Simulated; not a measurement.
# Ba2CoO6W, a composed functional: a self-consistent calculation at fixed positions

Program: an electronic-structure code (development build), plane waves with its own PAW datasets. The cell is strained, with displaced atoms. It was generated, and needn't be a real material.

## Input

Lengths are in Å, energies in eV and positions fractional. Keys for the starting density, mixing and convergence are left out.

```yaml
crystal:
  lattice:
    - [0.004187, 4.20841, 4.211833]
    - [4.221563, -0.007348, 4.223369]
    - [4.043732, 4.042115, 0.170482]
  atoms:
    - { symbol: Ba, position: [0.295851, 0.221882, 0.244818] }
    - { symbol: Ba, position: [0.740005, 0.759551, 0.760769] }
    - { symbol: Co, position: [0.988214, 0.989497, 0.048907] }
    - { symbol: O, position: [0.732311, 0.21624, 0.242749] }
    - { symbol: O, position: [0.266034, 0.73494, 0.24417] }
    - { symbol: O, position: [0.254731, 0.765317, 0.754026] }
    - { symbol: O, position: [0.76056, 0.285805, 0.732047] }
    - { symbol: O, position: [0.289357, 0.269051, 0.747982] }
    - { symbol: O, position: [0.774664, 0.694032, 0.247053] }
    - { symbol: W, position: [0.474492, 0.518513, 0.525466] }
kpoints:
  mp_grid: { grid: [4, 4, 4], shift: [0.5, 0.0, 0.0] }
magnetization:
  spin_polarized: false
scf:
  occupations: { method: fermi_dirac }
  lower_state_search: "off"
hamiltonian:
  pseudopotentials: { kind: paw }
  xc: { exchange: r2scan, correlation: pbe }
basis:
  ecutwfc: 500
```

## Result

- Free energy: -30872.7448 eV per cell, -3087.2745 eV per atom (its zero depends on the PAW datasets)
- Energy extrapolated to zero smearing: -30872.6641 eV per cell
- Valence electrons: 87
- k-points at the start of the run: 32
- Spin: not polarised

Electrons near each atom are the smooth valence density's integral over a sphere (radii in Å: Ba 1.40, Co 1.39, O 0.95, W 1.40). The spheres may overlap, only waves up to 11 Å⁻¹ are summed, and the values aren't ionic charges.

| Atom | Electrons |
|---|---|
| Ba 1 | 7.41 |
| Ba 2 | 7.39 |
| Co 3 | 16.86 |
| O 4 | 5.74 |
| O 5 | 5.72 |
| O 6 | 5.71 |
| O 7 | 5.66 |
| O 8 | 5.80 |
| O 9 | 5.71 |
| W 10 | 12.94 |

Long-wave Fourier components of the smooth valence density, as its integral over the cell times exp(-iG·r), in electrons:

| h k l | d, Å | Re | Im |
|---|---|---|---|
| 0 1 0 | 4.843 | 3.37 | 2.10 |
| 1 1 1 | 4.831 | 5.30 | -0.80 |
| 1 0 0 | 4.825 | 0.93 | -0.04 |
| 0 0 1 | 4.572 | 4.61 | -2.96 |
| 1 1 0 | 4.127 | 23.0 | 3.31 |
| 0 1 1 | 4.125 | 22.3 | -5.67 |
| 1 0 1 | 4.124 | 22.7 | -3.19 |
| 1 2 1 | 2.986 | 18.6 | -6.01 |
| 1 -1 0 | 2.982 | 16.1 | -1.48 |
| 2 1 1 | 2.977 | 17.2 | 2.93 |
| 0 1 -1 | 2.861 | 15.9 | 6.02 |
| 1 1 2 | 2.855 | 14.7 | -9.47 |
| 1 0 -1 | 2.853 | 15.0 | 6.38 |
| 0 2 1 | 2.540 | -3.89 | -0.91 |

This state isn't known to be the ground state.
